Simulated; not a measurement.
# Li2Br5, PBE: a self-consistent calculation at fixed positions

Program: an electronic-structure code (development build), plane waves with its own PAW datasets. The cell is a crystal's, with a point defect. It was generated, and needn't be a real material.

## Input

Lengths are in Å, energies in eV and positions fractional. Keys for the starting density, mixing and convergence are left out.

```yaml
crystal:
  lattice:
    - [7.550946, -0.008689, -0.002617]
    - [-0.008689, 7.531103, -0.003034]
    - [-0.001941, -0.002251, 5.588163]
  atoms:
    - { symbol: Li, position: [0.271767, 0.258783, 0.92872] }
    - { symbol: Li, position: [0.759716, 0.737642, 0.066273] }
    - { symbol: Br, position: [0.505189, 0.981491, 0.976577] }
    - { symbol: Br, position: [0.510302, 0.49099, 0.999411] }
    - { symbol: Br, position: [0.002649, 0.507297, 0.998394] }
    - { symbol: Br, position: [0.249492, 0.250718, 0.489608] }
    - { symbol: Br, position: [0.748802, 0.770357, 0.51015] }
kpoints:
  mp_grid: { grid: [3, 3, 3], shift: [0.5, 0.5, 0.5] }
magnetization:
  spin_polarized: false
scf:
  occupations: { method: fermi_dirac }
  lower_state_search: "off"
hamiltonian:
  pseudopotentials: { kind: paw }
  xc: pbe
basis:
  ecutwfc: 420
```

## Result

- Free energy: -14328.4459 eV per cell, -2046.9208 eV per atom (its zero depends on the PAW datasets)
- Energy extrapolated to zero smearing: -14328.1973 eV per cell
- Valence electrons: 41
- k-points at the start of the run: 14
- Spin: not polarised

Electrons near each atom are the smooth valence density's integral over a sphere (radii in Å: Li 1.40, Br 1.40). The spheres may overlap, only waves up to 11 Å⁻¹ are summed, and the values aren't ionic charges.

| Atom | Electrons |
|---|---|
| Li 1 | 2.58 |
| Li 2 | 2.59 |
| Br 3 | 5.85 |
| Br 4 | 5.86 |
| Br 5 | 5.88 |
| Br 6 | 5.88 |
| Br 7 | 5.87 |

Long-wave Fourier components of the smooth valence density, as its integral over the cell times exp(-iG·r), in electrons:

| h k l | d, Å | Re | Im |
|---|---|---|---|
| 1 0 0 | 7.551 | -6.34 | 0.51 |
| 0 1 0 | 7.531 | -5.78 | 0.59 |
| 0 0 1 | 5.588 | 9.47 | 0.93 |
| 1 -1 0 | 5.338 | 9.74 | 0.23 |
| 1 1 0 | 5.326 | -20.3 | 0.90 |
| 1 0 -1 | 4.493 | -6.02 | 1.28 |
| 1 0 1 | 4.490 | -3.57 | -0.40 |
| 0 1 -1 | 4.489 | -6.83 | -0.10 |
| 0 1 1 | 4.486 | -4.48 | 1.24 |
| 1 -1 1 | 3.860 | -8.69 | -1.55 |
| 1 -1 -1 | 3.860 | -8.40 | -0.45 |
| 1 1 -1 | 3.857 | 0.58 | 0.37 |
| 1 1 1 | 3.853 | 0.18 | -0.92 |
| 2 0 0 | 3.776 | -0.07 | -0.17 |

This state isn't known to be the ground state.
